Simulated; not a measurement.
# F3W, r2SCAN with spin-orbit coupling: a self-consistent calculation at fixed positions

Program: an electronic-structure code (development build), plane waves with its own PAW datasets. The cell is a known structure type with other elements put in, then strained and with its atoms displaced. It was generated, and needn't be a real material.

## Input

Lengths are in Å, energies in eV and positions fractional. Keys for the starting density, mixing and convergence are left out.

```yaml
crystal:
  lattice:
    - [4.024518, 0.180059, 0.028196]
    - [0.180059, 4.085628, -0.032676]
    - [0.028196, -0.032676, 3.783698]
  atoms:
    - { symbol: F, position: [0.485603, 0.986379, 0.027903] }
    - { symbol: F, position: [0.976268, 0.473595, 0.016845] }
    - { symbol: F, position: [0.039883, 0.99769, 0.46852] }
    - { symbol: W, position: [0.958671, 0.014002, 0.996631], spin: 1, spin_axis: [-0.71047, 0.6941, 0.11602] }
kpoints:
  mp_grid: { grid: [5, 5, 5], shift: [0.5, 0.5, 0.5] }
magnetization:
  noncollinear: true
  spin_orbit: true
scf:
  occupations: { method: fermi_dirac }
hamiltonian:
  pseudopotentials: { kind: paw_fr }
  xc: r2scan
basis:
  ecutwfc: 500
```

## Result

- Free energy: -12800.8658 eV per cell, -3200.2164 eV per atom (its zero depends on the PAW datasets)
- Energy extrapolated to zero smearing: -12800.8637 eV per cell
- Valence electrons: 35
- k-points at the start of the run: 125
- Spin: spinor wavefunctions
- Total spin moment of the cell: about (-2.1, 2.0, 0.3) μB

Electrons near each atom are the smooth valence density's integral over a sphere (radii in Å: F 0.96, W 1.40). The spheres may overlap, only waves up to 11 Å⁻¹ are summed, and the values aren't ionic charges. The spin moments are the program's own, under a smooth weight round each atom that overlaps its neighbours', so an atom can show some of a neighbour's spin and they needn't add up to the total.

| Atom | Electrons | Spin moment (x, y, z), μB |
|---|---|---|
| F 1 | 6.84 | -0.27, 0.26, 0.04 |
| F 2 | 6.83 | -0.26, 0.26, 0.04 |
| F 3 | 6.92 | -0.35, 0.34, 0.06 |
| W 4 | 13.18 | -1.31, 1.28, 0.22 |

Long-wave Fourier components of the smooth valence density, as its integral over the cell times exp(-iG·r), in electrons:

| h k l | d, Å | Re | Im |
|---|---|---|---|
| 0 1 0 | 4.073 | 15.6 | -1.24 |
| 1 0 0 | 4.012 | 14.9 | 1.24 |
| 0 0 1 | 3.783 | 15.0 | -2.67 |
| 1 1 0 | 2.994 | 1.97 | -2.68 |
| 0 1 -1 | 2.796 | 1.59 | 0.14 |
| 1 0 1 | 2.774 | 1.23 | 2.86 |
| 0 1 1 | 2.748 | 1.51 | -2.34 |
| 1 -1 0 | 2.739 | 0.80 | 1.00 |
| 1 0 -1 | 2.731 | 1.73 | 3.78 |
| 1 1 -1 | 2.349 | -7.47 | -0.73 |
| 1 1 1 | 2.346 | -8.53 | 0.25 |
| 1 -1 1 | 2.243 | -8.66 | 3.45 |
| 1 -1 -1 | 2.195 | -8.08 | 2.38 |
| 0 2 0 | 2.037 | 16.2 | 1.44 |

This state isn't known to be the ground state.
